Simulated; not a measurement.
# Nb2N2, LDA +U: a self-consistent calculation at fixed positions

Program: an electronic-structure code (development build), plane waves with its own PAW datasets. The cell is a known structure type with other elements put in, at an estimated volume. It was generated, and needn't be a real material.

## Input

Lengths are in Å, energies in eV and positions fractional. Keys for the starting density, mixing and convergence are left out.

```yaml
crystal:
  lattice:
    - [4.45388588, 2.22694294, 2.22694294]
    - [2.22694294, 4.45388588, 2.22694294]
    - [2.22694294, 2.22694294, 4.45388588]
  atoms:
    - { symbol: Nb, position: [0.0, 0.0, 0.0], spin: 2.0 }
    - { symbol: Nb, position: [0.5, 0.5, 0.5], spin: 2.0 }
    - { symbol: "N", position: [0.25, 0.25, 0.25] }
    - { symbol: "N", position: [0.75, 0.75, 0.75] }
kpoints:
  mp_grid: { grid: [7, 7, 7], shift: [0.0, 0.0, 0.0] }
magnetization:
  spin_polarized: true
scf:
  occupations: { method: fermi_dirac }
hamiltonian:
  pseudopotentials: { kind: paw }
  xc: lda
  hubbard:
    projectors: all-electron-ortho-atomic
    sites: [{ species: Nb, l: d, u_eff: 1.25 }]
basis:
  ecutwfc: 420
```

## Result

- Free energy: -9634.7306 eV per cell, -2408.6826 eV per atom (its zero depends on the PAW datasets)
- Energy extrapolated to zero smearing: -9634.6944 eV per cell
- Valence electrons: 36
- k-points at the start of the run: 44
- Spin: collinear, with every site's spin moment under 0.01 μB

Electrons near each atom are the smooth valence density's integral over a sphere (radii in Å: Nb 1.40, N 1.02). The spheres may overlap, only waves up to 11 Å⁻¹ are summed, and the values aren't ionic charges.

| Atom | Electrons |
|---|---|
| Nb 1 | 11.64 |
| Nb 2 | 11.64 |
| N 3 | 5.01 |
| N 4 | 5.01 |

Long-wave Fourier components of the smooth valence density, as its integral over the cell times exp(-iG·r), in electrons:

| h k l | d, Å | Re | Im |
|---|---|---|---|
| 0 1 1 | 2.571 | 5.29 | 0.00 |
| 1 0 1 | 2.571 | 5.29 | 0.00 |
| 1 1 0 | 2.571 | 5.29 | 0.00 |
| 2 2 2 | 2.571 | 5.29 | 0.00 |
| 1 1 2 | 2.227 | 13.9 | 0.00 |
| 2 1 1 | 2.227 | 13.9 | 0.00 |
| 1 2 1 | 2.227 | 13.9 | 0.00 |
| 3 2 3 | 1.575 | 6.57 | 0.00 |
| 0 1 -1 | 1.575 | 6.57 | 0.00 |
| 1 0 -1 | 1.575 | 6.57 | 0.00 |
| 3 3 2 | 1.575 | 6.57 | 0.00 |
| 1 -1 0 | 1.575 | 6.57 | 0.00 |
| 2 3 3 | 1.575 | 6.57 | 0.00 |
| 3 1 2 | 1.343 | 0.94 | 0.00 |

This state isn't known to be the ground state.
